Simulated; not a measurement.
# Rh2Pb4, r2SCAN: a self-consistent calculation at fixed positions

Program: an electronic-structure code (development build), plane waves with its own PAW datasets. The cell matches entry 1523056 of the Crystallography Open Database, at 1.014 times its volume per atom.

## Input

Lengths are in Å, energies in eV and positions fractional. Keys for the starting density, mixing and convergence are left out.

```yaml
crystal:
  lattice:
    - [-3.341402, 3.341402, 2.940494]
    - [3.341402, -3.341402, 2.940494]
    - [3.341402, 3.341402, -2.940494]
  atoms:
    - { symbol: Rh, position: [0.25, 0.25, 0.0] }
    - { symbol: Rh, position: [0.75, 0.75, 0.0] }
    - { symbol: Pb, position: [0.658, 0.158, 0.816] }
    - { symbol: Pb, position: [0.158, 0.342, 0.5] }
    - { symbol: Pb, position: [0.342, 0.842, 0.184] }
    - { symbol: Pb, position: [0.842, 0.658, 0.5] }
kpoints:
  mp_grid: { grid: [4, 4, 4], shift: [0.5, 0.5, 0.5] }
magnetization:
  spin_polarized: false
scf:
  occupations: { method: gaussian, width: 0.0784 }
  lower_state_search: "off"
hamiltonian:
  pseudopotentials: { kind: paw }
  xc: r2scan
basis:
  ecutwfc: 500
```

## Result

- Free energy: -60514.5832 eV per cell, -10085.7639 eV per atom (its zero depends on the PAW datasets)
- Energy extrapolated to zero smearing: -60514.5790 eV per cell
- Valence electrons: 90
- k-points at the start of the run: 11
- Spin: not polarised

Electrons near each atom are the smooth valence density's integral over a sphere (radii in Å: Rh 1.40, Pb 1.40). The spheres may overlap, only waves up to 11 Å⁻¹ are summed, and the values aren't ionic charges.

| Atom | Electrons |
|---|---|
| Rh 1 | 16.24 |
| Rh 2 | 16.24 |
| Pb 3 | 12.09 |
| Pb 4 | 12.09 |
| Pb 5 | 12.09 |
| Pb 6 | 12.09 |

Long-wave Fourier components of the smooth valence density, as its integral over the cell times exp(-iG·r), in electrons:

| h k l | d, Å | Re | Im |
|---|---|---|---|
| 0 0 1 | 4.726 | 15.5 | 0.00 |
| 1 -1 0 | 4.726 | 15.5 | 0.00 |
| 1 -1 -1 | 3.341 | 10.0 | 0.00 |
| 1 -1 1 | 3.341 | 10.0 | 0.00 |
| 1 1 -1 | 2.941 | 8.16 | 0.00 |
| 0 1 1 | 2.664 | 20.1 | 0.00 |
| 0 1 -2 | 2.664 | -20.1 | 0.00 |
| 1 0 -2 | 2.664 | 20.1 | 0.00 |
| 1 -2 0 | 2.664 | -20.1 | 0.00 |
| 1 -2 1 | 2.664 | 20.1 | 0.00 |
| 2 -1 0 | 2.664 | 20.1 | 0.00 |
| 2 -1 -1 | 2.664 | -20.1 | 0.00 |
| 1 0 1 | 2.664 | -20.1 | 0.00 |
| 0 2 -1 | 2.497 | -25.2 | 0.00 |

This state isn't known to be the ground state.
